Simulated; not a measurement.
# Yb2C2N6H6, PBE: a self-consistent calculation at fixed positions

Program: an electronic-structure code (development build), plane waves with its own PAW datasets. The cell matches entry 4347866 of the Crystallography Open Database, at 1.036 times its volume per atom.

## Input

Lengths are in Å, energies in eV and positions fractional. Keys for the starting density, mixing and convergence are left out.

```yaml
crystal:
  lattice:
    - [2.661123, 4.609206, 0.0]
    - [-2.661133, 4.609206, 0.0]
    - [0.0, 0.0, 6.749844]
  atoms:
    - { symbol: Yb, position: [0.0, 0.0, 0.0] }
    - { symbol: Yb, position: [0.0, 0.0, 0.5] }
    - { symbol: C, position: [0.33333, 0.33334, 0.25] }
    - { symbol: C, position: [0.66667, 0.66666, 0.75] }
    - { symbol: "N", position: [0.3174, 0.0806, 0.25] }
    - { symbol: "N", position: [0.9194, 0.398, 0.75] }
    - { symbol: "N", position: [0.602, 0.3174, 0.25] }
    - { symbol: "N", position: [0.6826, 0.9194, 0.75] }
    - { symbol: "N", position: [0.0806, 0.602, 0.25] }
    - { symbol: "N", position: [0.398, 0.6826, 0.75] }
    - { symbol: H, position: [0.5294, 0.9097, 0.25] }
    - { symbol: H, position: [0.0903, 0.4391, 0.75] }
    - { symbol: H, position: [0.5609, 0.5294, 0.25] }
    - { symbol: H, position: [0.4706, 0.0903, 0.75] }
    - { symbol: H, position: [0.9097, 0.5609, 0.25] }
    - { symbol: H, position: [0.4391, 0.4706, 0.75] }
kpoints:
  mp_grid: { grid: [4, 4, 3], shift: [0.0, 0.0, 0.0] }
magnetization:
  spin_polarized: false
scf:
  occupations: { method: fermi_dirac }
  lower_state_search: "off"
hamiltonian:
  pseudopotentials: { kind: paw }
  xc: pbe
basis:
  ecutwfc: 420
```

## Result

- Free energy: -30498.8407 eV per cell, -1906.1775 eV per atom (its zero depends on the PAW datasets)
- Energy extrapolated to zero smearing: -30498.7966 eV per cell
- Valence electrons: 92
- k-points at the start of the run: 8
- Spin: not polarised

Electrons near each atom are the smooth valence density's integral over a sphere (radii in Å: Yb 1.40, C 1.06, N 1.02, H 0.66). The spheres may overlap, only waves up to 11 Å⁻¹ are summed, and the values aren't ionic charges.

| Atom | Electrons |
|---|---|
| Yb 1 | 22.06 |
| Yb 2 | 22.06 |
| C 3 | 4.96 |
| C 4 | 4.96 |
| N 5 | 5.33 |
| N 6 | 5.33 |
| N 7 | 5.33 |
| N 8 | 5.33 |
| N 9 | 5.33 |
| N 10 | 5.33 |
| H 11 | 0.94 |
| H 12 | 0.94 |
| H 13 | 0.94 |
| H 14 | 0.94 |
| H 15 | 0.94 |
| H 16 | 0.94 |

Long-wave Fourier components of the smooth valence density, as its integral over the cell times exp(-iG·r), in electrons:

| h k l | d, Å | Re | Im |
|---|---|---|---|
| 1 0 0 | 4.609 | 32.5 | 0.00 |
| 0 1 0 | 4.609 | 32.5 | 0.00 |
| 1 1 0 | 4.609 | 32.5 | 0.00 |
| 1 0 1 | 3.806 | -9.57 | 0.00 |
| 1 0 -1 | 3.806 | 9.57 | 0.00 |
| 0 1 1 | 3.806 | -9.57 | 0.00 |
| 0 1 -1 | 3.806 | 9.57 | 0.00 |
| 1 1 1 | 3.806 | 9.57 | 0.00 |
| 1 1 -1 | 3.806 | -9.57 | 0.00 |
| 0 0 2 | 3.375 | 4.22 | 0.00 |
| 0 1 2 | 2.723 | 36.1 | 0.00 |
| 0 1 -2 | 2.723 | 36.1 | 0.00 |
| 1 0 2 | 2.723 | 36.1 | 0.00 |
| 1 0 -2 | 2.723 | 36.1 | 0.00 |

This state isn't known to be the ground state.
